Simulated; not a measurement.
# LiCl, a composed functional: a self-consistent calculation at fixed positions

Program: an electronic-structure code (development build), plane waves with its own PAW datasets. The cell is a known structure type with other elements put in, at an estimated volume, with no exact symmetry. It was generated, and needn't be a real material.

## Input

Lengths are in Å, energies in eV and positions fractional. Keys for the starting density, mixing and convergence are left out.

```yaml
crystal:
  lattice:
    - [0.00457949, 2.3956766, 2.35644715]
    - [2.39587025, 0.012456, 2.34856965]
    - [2.40986856, 2.40179839, -0.00154329]
  atoms:
    - { symbol: Li, position: [0.995762, 0.988107, 0.020472] }
    - { symbol: Cl, position: [0.472891, 0.512728, 0.475275] }
kpoints:
  mp_grid: { grid: [7, 7, 6], shift: [0.0, 0.0, 0.0] }
magnetization:
  spin_polarized: false
scf:
  occupations: { method: fermi_dirac }
  lower_state_search: "off"
hamiltonian:
  pseudopotentials: { kind: paw }
  xc: { exchange: r2scan, correlation: pbe }
basis:
  ecutwfc: 500
```

## Result

- Free energy: -1292.7983 eV per cell, -646.3991 eV per atom (its zero depends on the PAW datasets)
- Energy extrapolated to zero smearing: -1292.7983 eV per cell
- Valence electrons: 10
- k-points at the start of the run: 148
- Spin: not polarised

Electrons near each atom are the smooth valence density's integral over a sphere (radii in Å: Li 1.40, Cl 1.28). The spheres may overlap, only waves up to 11 Å⁻¹ are summed, and the values aren't ionic charges.

| Atom | Electrons |
|---|---|
| Li 1 | 3.19 |
| Cl 2 | 6.40 |

Long-wave Fourier components of the smooth valence density, as its integral over the cell times exp(-iG·r), in electrons:

| h k l | d, Å | Re | Im |
|---|---|---|---|
| 0 0 1 | 2.759 | -1.34 | -0.73 |
| 1 1 1 | 2.756 | -1.27 | -0.83 |
| 1 0 0 | 2.749 | -1.31 | -0.49 |
| 0 1 0 | 2.737 | -1.33 | 0.39 |
| 0 1 1 | 2.401 | 4.01 | 0.09 |
| 1 0 1 | 2.392 | 3.86 | 0.58 |
| 1 1 0 | 2.353 | 3.87 | 0.37 |
| 1 1 2 | 1.701 | 1.92 | 0.04 |
| 1 -1 0 | 1.688 | 1.93 | 0.09 |
| 1 0 -1 | 1.684 | 1.92 | 0.22 |
| 2 1 1 | 1.680 | 1.87 | 0.23 |
| 1 2 1 | 1.677 | 1.91 | 0.16 |
| 0 1 -1 | 1.675 | 1.86 | 0.14 |
| 0 1 2 | 1.449 | 1.08 | -0.25 |

This state isn't known to be the ground state.
